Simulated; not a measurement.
# Tb8Tl4, PBE: a self-consistent calculation at fixed positions

Program: an electronic-structure code (development build), plane waves with its own PAW datasets. The cell matches entry 1527905 of the Crystallography Open Database, at 1.018 times its volume per atom.

## Input

Lengths are in Å, energies in eV and positions fractional. Keys for the starting density, mixing and convergence are left out.

```yaml
crystal:
  lattice:
    - [5.39663741, 0.0, 0.0]
    - [-5.39663741, 9.34725765, 0.0]
    - [0.0, 0.0, 6.73347453]
  atoms:
    - { symbol: Tb, position: [0.0, 0.0, 0.0] }
    - { symbol: Tb, position: [0.0, 0.5, 0.0] }
    - { symbol: Tb, position: [0.0, 0.0, 0.5] }
    - { symbol: Tb, position: [0.0, 0.5, 0.5] }
    - { symbol: Tl, position: [0.3333, 0.33335, 0.25] }
    - { symbol: Tl, position: [0.3333, 0.83335, 0.25] }
    - { symbol: Tl, position: [0.6666, 0.16665, 0.75] }
    - { symbol: Tl, position: [0.6666, 0.66665, 0.75] }
    - { symbol: Tb, position: [0.3333, 0.33335, 0.75] }
    - { symbol: Tb, position: [0.3333, 0.83335, 0.75] }
    - { symbol: Tb, position: [0.6666, 0.16665, 0.25] }
    - { symbol: Tb, position: [0.6666, 0.66665, 0.25] }
kpoints:
  mp_grid: { grid: [4, 2, 3], shift: [0.0, 0.0, 0.5] }
magnetization:
  spin_polarized: true
scf:
  occupations: { method: fermi_dirac }
hamiltonian:
  pseudopotentials: { kind: paw }
  xc: pbe
basis:
  ecutwfc: 420
```

## Result

- Free energy: -125330.4366 eV per cell, -10444.2031 eV per atom (its zero depends on the PAW datasets)
- Energy extrapolated to zero smearing: -125329.6000 eV per cell
- Valence electrons: 204
- k-points at the start of the run: 14 (the crystal's symmetry wasn't imposed)
- Spin: collinear

Electrons near each atom are the smooth valence density's integral over a sphere (radii in Å: Tb 1.40, Tl 1.40). The spheres may overlap, only waves up to 11 Å⁻¹ are summed, and the values aren't ionic charges. The spin moments are the program's own, from other spheres that don't overlap.

| Atom | Electrons | Spin moment, μB |
|---|---|---|
| Tb 1 | 16.76 | -5.90 |
| Tb 2 | 16.76 | -5.90 |
| Tb 3 | 16.76 | 5.90 |
| Tb 4 | 16.76 | 5.90 |
| Tl 5 | 11.46 | 0.01 |
| Tl 6 | 11.46 | -0.01 |
| Tl 7 | 11.46 | 0.01 |
| Tl 8 | 11.46 | -0.01 |
| Tb 9 | 16.78 | -5.83 |
| Tb 10 | 16.78 | 5.83 |
| Tb 11 | 16.78 | -5.83 |
| Tb 12 | 16.78 | 5.83 |

Long-wave Fourier components of the smooth valence density, as its integral over the cell times exp(-iG·r), in electrons:

| h k l | d, Å | Re | Im |
|---|---|---|---|
| 0 2 0 | 4.674 | 10.2 | 0.00 |
| 1 0 0 | 4.674 | 10.2 | -0.02 |
| 1 -2 0 | 4.674 | 10.2 | -0.02 |
| 0 2 1 | 3.839 | -16.8 | 0.00 |
| 0 2 -1 | 3.839 | 16.8 | 0.00 |
| 1 0 1 | 3.839 | 16.8 | 0.01 |
| 1 0 -1 | 3.839 | -16.8 | -0.01 |
| 1 -2 1 | 3.839 | -16.8 | -0.01 |
| 1 -2 -1 | 3.839 | 16.8 | 0.01 |
| 0 0 2 | 3.367 | -31.4 | 0.00 |
| 0 2 2 | 2.732 | 76.2 | 0.00 |
| 0 2 -2 | 2.732 | 76.2 | 0.00 |
| 1 0 2 | 2.732 | 76.2 | 0.01 |
| 1 0 -2 | 2.732 | 76.2 | 0.01 |

A later search on this cell and these settings reached a state 2.0 meV per atom lower, so the state above isn't the ground state. An open f shell has many self-consistent states, and a run often ends in a higher one.
